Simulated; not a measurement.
# Fe2Ti2B2, RPBE with spin-orbit coupling: a self-consistent calculation at fixed positions

Program: an electronic-structure code (development build), plane waves with its own PAW datasets. The cell is a known structure type with other elements put in, at an estimated volume. It was generated, and needn't be a real material.

## Input

Lengths are in Å, energies in eV and positions fractional. Keys for the starting density, mixing and convergence are left out.

```yaml
crystal:
  lattice:
    - [3.08280458, 0.0, 0.0]
    - [1.54140229, -6.71124214, 0.0]
    - [0.0, 0.0, -2.97722891]
  atoms:
    - { symbol: Fe, position: [0.0891, 0.8218, 0.75], spin: 4, spin_axis: [1.0, 0.0, 0.0] }
    - { symbol: Fe, position: [0.9109, 0.1782, 0.25], spin: 4, spin_axis: [1.0, 0.0, 0.0] }
    - { symbol: Ti, position: [0.304, 0.392, 0.75], spin: 1, spin_axis: [1.0, 0.0, 0.0] }
    - { symbol: Ti, position: [0.696, 0.608, 0.25], spin: 1, spin_axis: [1.0, 0.0, 0.0] }
    - { symbol: B, position: [0.465, 0.07, 0.75] }
    - { symbol: B, position: [0.535, 0.93, 0.25] }
kpoints:
  mp_grid: { grid: [6, 3, 6], shift: [0.5, 0.0, 0.5] }
magnetization:
  noncollinear: true
  spin_orbit: true
scf:
  occupations: { method: fermi_dirac, width: 0.0147 }
hamiltonian:
  pseudopotentials: { kind: paw_fr }
  xc: rpbe
basis:
  ecutwfc: 420
```

## Result

- Free energy: -14293.5723 eV per cell, -2382.2620 eV per atom (its zero depends on the PAW datasets)
- Energy extrapolated to zero smearing: -14293.5702 eV per cell
- Valence electrons: 62
- k-points at the start of the run: 27
- Spin: spinor wavefunctions
- Total spin moment of the cell: about (0.0, -2.1, 0.0) μB

Electrons near each atom are the smooth valence density's integral over a sphere (radii in Å: Fe 1.40, Ti 1.40, B 1.15). The spheres may overlap, only waves up to 11 Å⁻¹ are summed, and the values aren't ionic charges. The spin moments are the program's own, under a smooth weight round each atom that overlaps its neighbours', so an atom can show some of a neighbour's spin and they needn't add up to the total.

| Atom | Electrons | Spin moment (x, y, z), μB |
|---|---|---|
| Fe 1 | 16.18 | -0.03, -1.24, 0.00 |
| Fe 2 | 16.18 | -0.03, -1.24, 0.00 |
| Ti 3 | 11.50 | 0.00, 0.15, 0.00 |
| Ti 4 | 11.50 | 0.00, 0.15, 0.00 |
| B 5 | 3.29 | 0.00, -0.05, 0.00 |
| B 6 | 3.29 | 0.00, -0.05, 0.00 |

Long-wave Fourier components of the smooth valence density, as its integral over the cell times exp(-iG·r), in electrons:

| h k l | d, Å | Re | Im |
|---|---|---|---|
| 0 1 0 | 6.711 | 0.85 | 0.00 |
| 0 2 0 | 3.356 | -9.67 | 0.00 |
| 1 0 0 | 3.005 | 11.8 | 0.00 |
| 1 1 0 | 3.005 | 11.8 | 0.00 |
| 0 1 1 | 2.721 | -9.90 | 0.00 |
| 0 1 -1 | 2.721 | 9.90 | 0.00 |
| 1 2 0 | 2.539 | 6.83 | 0.00 |
| 1 -1 0 | 2.539 | 6.83 | 0.00 |
| 0 3 0 | 2.237 | -12.7 | 0.00 |
| 0 2 1 | 2.227 | -24.0 | 0.00 |
| 0 2 -1 | 2.227 | 24.0 | 0.00 |
| 1 0 1 | 2.115 | 19.4 | 0.00 |
| 1 0 -1 | 2.115 | -19.4 | 0.00 |
| 1 1 1 | 2.115 | -19.4 | 0.00 |

This state isn't known to be the ground state.
